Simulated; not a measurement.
# MoAg2Si2, PBE: a self-consistent calculation at fixed positions

Program: an electronic-structure code (development build), plane waves with its own PAW datasets. The cell is a crystal's, with a point defect. It was generated, and needn't be a real material.

## Input

Lengths are in Å, energies in eV and positions fractional. Keys for the starting density, mixing and convergence are left out.

```yaml
crystal:
  lattice:
    - [-0.030766, 4.005722, 0.004051]
    - [4.011435, -0.030766, 0.009864]
    - [1.977387, 1.982161, -5.157133]
  atoms:
    - { symbol: Mo, position: [0.985175, 0.027809, 0.975093] }
    - { symbol: Ag, position: [0.74601, 0.233667, 0.522385] }
    - { symbol: Ag, position: [0.258826, 0.768058, 0.48322] }
    - { symbol: Si, position: [0.405382, 0.377286, 0.22547] }
    - { symbol: Si, position: [0.608454, 0.644554, 0.760893] }
kpoints:
  mp_grid: { grid: [5, 5, 4], shift: [0.0, 0.0, 0.5] }
magnetization:
  spin_polarized: false
scf:
  occupations: { method: fermi_dirac }
  lower_state_search: "off"
hamiltonian:
  pseudopotentials: { kind: paw }
  xc: pbe
basis:
  ecutwfc: 420
```

## Result

- Free energy: -21405.1831 eV per cell, -4281.0366 eV per atom (its zero depends on the PAW datasets)
- Energy extrapolated to zero smearing: -21405.1068 eV per cell
- Valence electrons: 60
- k-points at the start of the run: 50
- Spin: not polarised

Electrons near each atom are the smooth valence density's integral over a sphere (radii in Å: Mo 1.40, Ag 1.40, Si 1.40). The spheres may overlap, only waves up to 11 Å⁻¹ are summed, and the values aren't ionic charges.

| Atom | Electrons |
|---|---|
| Mo 1 | 12.23 |
| Ag 2 | 18.52 |
| Ag 3 | 18.49 |
| Si 4 | 3.59 |
| Si 5 | 3.76 |

Long-wave Fourier components of the smooth valence density, as its integral over the cell times exp(-iG·r), in electrons:

| h k l | d, Å | Re | Im |
|---|---|---|---|
| 0 0 1 | 5.164 | -20.7 | 2.36 |
| 0 1 0 | 3.745 | 10.0 | -1.49 |
| 1 0 0 | 3.737 | 5.32 | 1.04 |
| 0 1 1 | 3.733 | 6.91 | -0.11 |
| 1 0 1 | 3.732 | 4.28 | 2.42 |
| 1 -1 0 | 2.856 | -15.4 | 2.25 |
| 1 1 1 | 2.813 | -15.1 | 1.34 |
| 0 1 -1 | 2.619 | 1.84 | -2.31 |
| 1 0 -1 | 2.614 | 10.8 | -0.45 |
| 1 0 2 | 2.608 | 11.4 | 2.40 |
| 0 1 2 | 2.606 | 3.94 | 1.04 |
| 0 0 2 | 2.582 | 26.4 | 1.12 |
| 1 -1 1 | 2.502 | 26.7 | 1.97 |
| 1 -1 -1 | 2.497 | 27.9 | 0.84 |

This state isn't known to be the ground state.
